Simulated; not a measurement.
# BaAg2Ge2, PBE: a self-consistent calculation at fixed positions

Program: an electronic-structure code (development build), plane waves with its own PAW datasets. The cell is a known structure type with other elements put in, at an estimated volume. It was generated, and needn't be a real material.

## Input

Lengths are in Å, energies in eV and positions fractional. Keys for the starting density, mixing and convergence are left out.

```yaml
crystal:
  lattice:
    - [0.0, 4.639973, 0.0]
    - [4.639973, 0.0, 0.0]
    - [2.319986, 2.319986, -5.474396]
  atoms:
    - { symbol: Ba, position: [0.0, 0.0, 0.0] }
    - { symbol: Ag, position: [0.75, 0.25, 0.5] }
    - { symbol: Ag, position: [0.25, 0.75, 0.5] }
    - { symbol: Ge, position: [0.376, 0.376, 0.248] }
    - { symbol: Ge, position: [0.624, 0.624, 0.752] }
kpoints:
  mp_grid: { grid: [4, 4, 4], shift: [0.0, 0.0, 0.5] }
magnetization:
  spin_polarized: false
scf:
  occupations: { method: fermi_dirac }
  lower_state_search: "off"
hamiltonian:
  pseudopotentials: { kind: paw }
  xc: pbe
basis:
  ecutwfc: 420
```

## Result

- Free energy: -29722.3075 eV per cell, -5944.4615 eV per atom (its zero depends on the PAW datasets)
- Energy extrapolated to zero smearing: -29722.2711 eV per cell
- Valence electrons: 76
- k-points at the start of the run: 11
- Spin: not polarised

Electrons near each atom are the smooth valence density's integral over a sphere (radii in Å: Ba 1.40, Ag 1.40, Ge 1.40). The spheres may overlap, only waves up to 11 Å⁻¹ are summed, and the values aren't ionic charges.

| Atom | Electrons |
|---|---|
| Ba 1 | 7.34 |
| Ag 2 | 18.12 |
| Ag 3 | 18.12 |
| Ge 4 | 12.90 |
| Ge 5 | 12.90 |

Long-wave Fourier components of the smooth valence density, as its integral over the cell times exp(-iG·r), in electrons:

| h k l | d, Å | Re | Im |
|---|---|---|---|
| 0 0 1 | 5.474 | -26.0 | 0.00 |
| 0 1 0 | 4.272 | -10.7 | 0.00 |
| 0 1 1 | 4.272 | -10.7 | 0.00 |
| 1 0 0 | 4.272 | -10.7 | 0.00 |
| 1 0 1 | 4.272 | -10.7 | 0.00 |
| 1 1 1 | 3.281 | -2.61 | 0.00 |
| 1 -1 0 | 3.281 | -2.61 | 0.00 |
| 0 1 2 | 2.869 | 16.2 | 0.00 |
| 0 1 -1 | 2.869 | 16.2 | 0.00 |
| 1 0 2 | 2.869 | 16.2 | 0.00 |
| 1 0 -1 | 2.869 | 16.2 | 0.00 |
| 1 1 0 | 2.814 | 27.3 | 0.00 |
| 1 -1 1 | 2.814 | 27.3 | 0.00 |
| 1 -1 -1 | 2.814 | 27.3 | 0.00 |

This state isn't known to be the ground state.
